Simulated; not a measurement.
# La4Au4Ge4, a composed functional: a self-consistent calculation at fixed positions

Program: an electronic-structure code (development build), plane waves with its own PAW datasets. The cell is a slab in vacuum. It was generated, and needn't be a real material.

## Input

Lengths are in Å, energies in eV and positions fractional. Keys for the starting density, mixing and convergence are left out.

```yaml
crystal:
  lattice:
    - [8.080845, 0.0, 0.0]
    - [-0.045373, -4.553167, 0.0]
    - [0.0, 0.0, 23.96084831]
  atoms:
    - { symbol: La, position: [0.017144, 0.714232, 0.40502668] }
    - { symbol: La, position: [0.999664, 0.218422, 0.58823952] }
    - { symbol: La, position: [0.482183, 0.763423, 0.40708398] }
    - { symbol: La, position: [0.519083, 0.233171, 0.58308304] }
    - { symbol: Au, position: [0.255165, 0.25359, 0.47141879] }
    - { symbol: Au, position: [0.247993, 0.812542, 0.64525463] }
    - { symbol: Au, position: [0.690822, 0.200623, 0.3646338] }
    - { symbol: Au, position: [0.780392, 0.761428, 0.52992267] }
    - { symbol: Ge, position: [0.850173, 0.27343, 0.47111425] }
    - { symbol: Ge, position: [0.76686, 0.76766, 0.61899057] }
    - { symbol: Ge, position: [0.258353, 0.217496, 0.35474537] }
    - { symbol: Ge, position: [0.250251, 0.732537, 0.52272627] }
kpoints:
  mp_grid: { grid: [3, 4, 1], shift: [0.5, 0.5, 0.0] }
magnetization:
  spin_polarized: false
scf:
  occupations: { method: fermi_dirac }
  lower_state_search: "off"
hamiltonian:
  pseudopotentials: { kind: paw }
  xc: { exchange: r2scan, correlation: pbe }
efield:
  axis: 3
  dipole_correction: true
basis:
  ecutwfc: 500
```

## Result

- Free energy: -94914.2106 eV per cell, -7909.5175 eV per atom (its zero depends on the PAW datasets)
- Energy extrapolated to zero smearing: -94914.0792 eV per cell
- Valence electrons: 176
- k-points at the start of the run: 6
- Spin: not polarised

Electrons near each atom are the smooth valence density's integral over a sphere (radii in Å: La 1.40, Au 1.40, Ge 1.40). The spheres may overlap, only waves up to 11 Å⁻¹ are summed, and the values aren't ionic charges.

| Atom | Electrons |
|---|---|
| La 1 | 8.14 |
| La 2 | 8.19 |
| La 3 | 8.15 |
| La 4 | 8.08 |
| Au 5 | 17.93 |
| Au 6 | 17.76 |
| Au 7 | 17.80 |
| Au 8 | 18.17 |
| Ge 9 | 12.92 |
| Ge 10 | 13.46 |
| Ge 11 | 12.77 |
| Ge 12 | 12.92 |

Long-wave Fourier components of the smooth valence density, as its integral over the cell times exp(-iG·r), in electrons:

| h k l | d, Å | Re | Im |
|---|---|---|---|
| 0 0 1 | 23.961 | -144 | -2.12 |
| 0 0 2 | 11.980 | 68.0 | 1.66 |
| 1 0 0 | 8.080 | 5.10 | -5.06 |
| 0 0 3 | 7.987 | 2.30 | 1.59 |
| 1 0 1 | 7.657 | -4.17 | 8.05 |
| 1 0 -1 | 7.657 | -9.19 | -4.02 |
| 1 0 2 | 6.699 | 10.5 | -4.16 |
| 1 0 -2 | 6.699 | 9.44 | 10.6 |
| 0 0 4 | 5.990 | -29.8 | -5.14 |
| 1 0 3 | 5.680 | -21.0 | -0.34 |
| 1 0 -3 | 5.680 | -2.98 | -6.23 |
| 1 0 4 | 4.812 | 27.5 | -0.23 |
| 1 0 -4 | 4.812 | -6.35 | -8.68 |
| 0 0 5 | 4.792 | 12.0 | 5.85 |

This state isn't known to be the ground state.
